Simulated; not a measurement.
# ZnAgO2CaP2, PBE0: a self-consistent calculation at fixed positions

Program: an electronic-structure code (development build), plane waves with its own PAW datasets. The cell is a crystal's, with a point defect. It was generated, and needn't be a real material.

## Input

Lengths are in Å, energies in eV and positions fractional. Keys for the starting density, mixing and convergence are left out.

```yaml
crystal:
  lattice:
    - [2.499034, 4.346917, -0.066968]
    - [-2.70098, 4.463511, 0.058317]
    - [-0.185508, -0.007396, 7.864404]
  atoms:
    - { symbol: Zn, position: [0.662396, 0.645279, 0.716597] }
    - { symbol: Ag, position: [0.327857, 0.330856, 0.283363] }
    - { symbol: O, position: [0.647192, 0.679727, 0.449557] }
    - { symbol: O, position: [0.361944, 0.343785, 0.562734] }
    - { symbol: Ca, position: [0.027499, 0.989981, 0.005823] }
    - { symbol: P, position: [0.630104, 0.703006, 0.248696] }
    - { symbol: P, position: [0.328343, 0.339483, 0.729935] }
kpoints:
  mp_grid: { grid: [3, 3, 1], shift: [0, 0, 0] }
magnetization:
  spin_polarized: false
scf:
  occupations: { method: fermi_dirac }
hamiltonian:
  pseudopotentials: { kind: paw }
  xc: pbe0
basis:
  ecutwfc: 420
```

## Result

The hybrid ran on the mesh above. Its free energy and density were then corrected to a 4×4×3 mesh, by adding the change that a PBE run showed between the two meshes.

- Free energy: -15373.2498 eV per cell, -2196.1785 eV per atom (its zero depends on the PAW datasets)
- Valence electrons: 63
- k-points at the start of the run: 5
- Spin: not polarised

Electrons near each atom are the smooth valence density's integral over a sphere (radii in Å: Zn 1.40, Ag 1.40, O 0.95, Ca 1.40, P 1.39). The spheres may overlap, only waves up to 11 Å⁻¹ are summed, and the values aren't ionic charges.

| Atom | Electrons |
|---|---|
| Zn 1 | 10.92 |
| Ag 2 | 17.89 |
| O 3 | 5.81 |
| O 4 | 6.11 |
| Ca 5 | 8.18 |
| P 6 | 5.22 |
| P 7 | 6.61 |

Long-wave Fourier components of the smooth valence density, as its integral over the cell times exp(-iG·r), in electrons:

| h k l | d, Å | Re | Im |
|---|---|---|---|
| 0 0 1 | 7.858 | -8.58 | -6.43 |
| 0 1 0 | 4.564 | -14.5 | -4.53 |
| 1 1 0 | 4.402 | -11.9 | 3.37 |
| 1 0 0 | 4.386 | -15.6 | -6.71 |
| 0 1 1 | 4.017 | 2.01 | 1.44 |
| 0 0 2 | 3.929 | -13.2 | 0.38 |
| 1 0 -1 | 3.900 | 28.7 | -2.08 |
| 0 1 -1 | 3.879 | 26.2 | 1.29 |
| 1 1 -1 | 3.846 | -0.52 | -6.49 |
| 1 1 1 | 3.834 | 25.3 | 2.50 |
| 1 0 1 | 3.763 | 1.01 | 1.75 |
| 0 1 2 | 3.038 | 16.0 | 4.89 |
| 1 0 -2 | 2.990 | 10.1 | 3.76 |
| 1 1 -2 | 2.936 | 15.1 | -1.10 |

This state isn't known to be the ground state.
